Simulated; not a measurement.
# PdK2Cl6, r2SCAN: a self-consistent calculation at fixed positions

Program: an electronic-structure code (development build), plane waves with its own PAW datasets. The cell is a known structure type with other elements put in, then strained and with its atoms displaced. It was generated, and needn't be a real material.

## Input

Lengths are in Å, energies in eV and positions fractional. Keys for the starting density, mixing and convergence are left out.

```yaml
crystal:
  lattice:
    - [-0.004786, 6.854874, 0.001563]
    - [6.867918, -0.004786, 0.003577]
    - [3.429037, 3.423939, -4.84055]
  atoms:
    - { symbol: Pd, position: [0.998595, 0.996426, 0.973199] }
    - { symbol: K, position: [0.244733, 0.739485, 0.507616] }
    - { symbol: K, position: [0.74908, 0.249702, 0.525792] }
    - { symbol: Cl, position: [0.280973, 0.261294, 0.493018] }
    - { symbol: Cl, position: [0.759816, 0.726688, 0.52937] }
    - { symbol: Cl, position: [0.241034, 0.249555, 0.005855] }
    - { symbol: Cl, position: [0.226682, 0.730949, 0.015638] }
    - { symbol: Cl, position: [0.730959, 0.740935, 0.01607] }
    - { symbol: Cl, position: [0.783658, 0.255107, 0.998246] }
kpoints:
  mp_grid: { grid: [3, 3, 4], shift: [0.5, 0.5, 0.5] }
magnetization:
  spin_polarized: false
scf:
  occupations: { method: fermi_dirac, width: 0.0927 }
  lower_state_search: "off"
hamiltonian:
  pseudopotentials: { kind: paw }
  xc: r2scan
basis:
  ecutwfc: 500
```

## Result

- Free energy: -16583.3476 eV per cell, -1842.5942 eV per atom (its zero depends on the PAW datasets)
- Energy extrapolated to zero smearing: -16583.3393 eV per cell
- Valence electrons: 78
- k-points at the start of the run: 18
- Spin: not polarised

Electrons near each atom are the smooth valence density's integral over a sphere (radii in Å: Pd 1.40, K 1.40, Cl 1.28). The spheres may overlap, only waves up to 11 Å⁻¹ are summed, and the values aren't ionic charges.

| Atom | Electrons |
|---|---|
| Pd 1 | 17.18 |
| K 2 | 7.80 |
| K 3 | 7.80 |
| Cl 4 | 6.17 |
| Cl 5 | 6.10 |
| Cl 6 | 6.12 |
| Cl 7 | 6.17 |
| Cl 8 | 6.19 |
| Cl 9 | 6.20 |

Long-wave Fourier components of the smooth valence density, as the integral over the cell of the density times exp(-iG·r), in electrons:

| h k l | d, Å | Re | Im |
|---|---|---|---|
| 0 1 0 | 5.605 | 12.6 | 0.27 |
| 0 1 1 | 5.600 | 16.3 | 2.75 |
| 1 0 0 | 5.597 | 16.7 | 0.14 |
| 1 0 1 | 5.594 | 15.1 | 2.69 |
| 1 -1 0 | 4.855 | 11.7 | -0.34 |
| 1 1 1 | 4.848 | 11.3 | 1.07 |
| 0 0 1 | 4.843 | 11.7 | 3.50 |
| 0 2 1 | 3.434 | 15.0 | 2.03 |
| 1 -1 1 | 3.429 | 15.5 | 3.46 |
| 1 1 0 | 3.428 | 15.3 | 0.86 |
| 1 -1 -1 | 3.428 | 15.2 | 0.81 |
| 2 0 1 | 3.427 | 15.2 | -1.05 |
| 1 1 2 | 3.425 | 14.4 | 4.31 |
| 1 -2 0 | 2.929 | 10.5 | -0.20 |

This state isn't known to be the ground state.
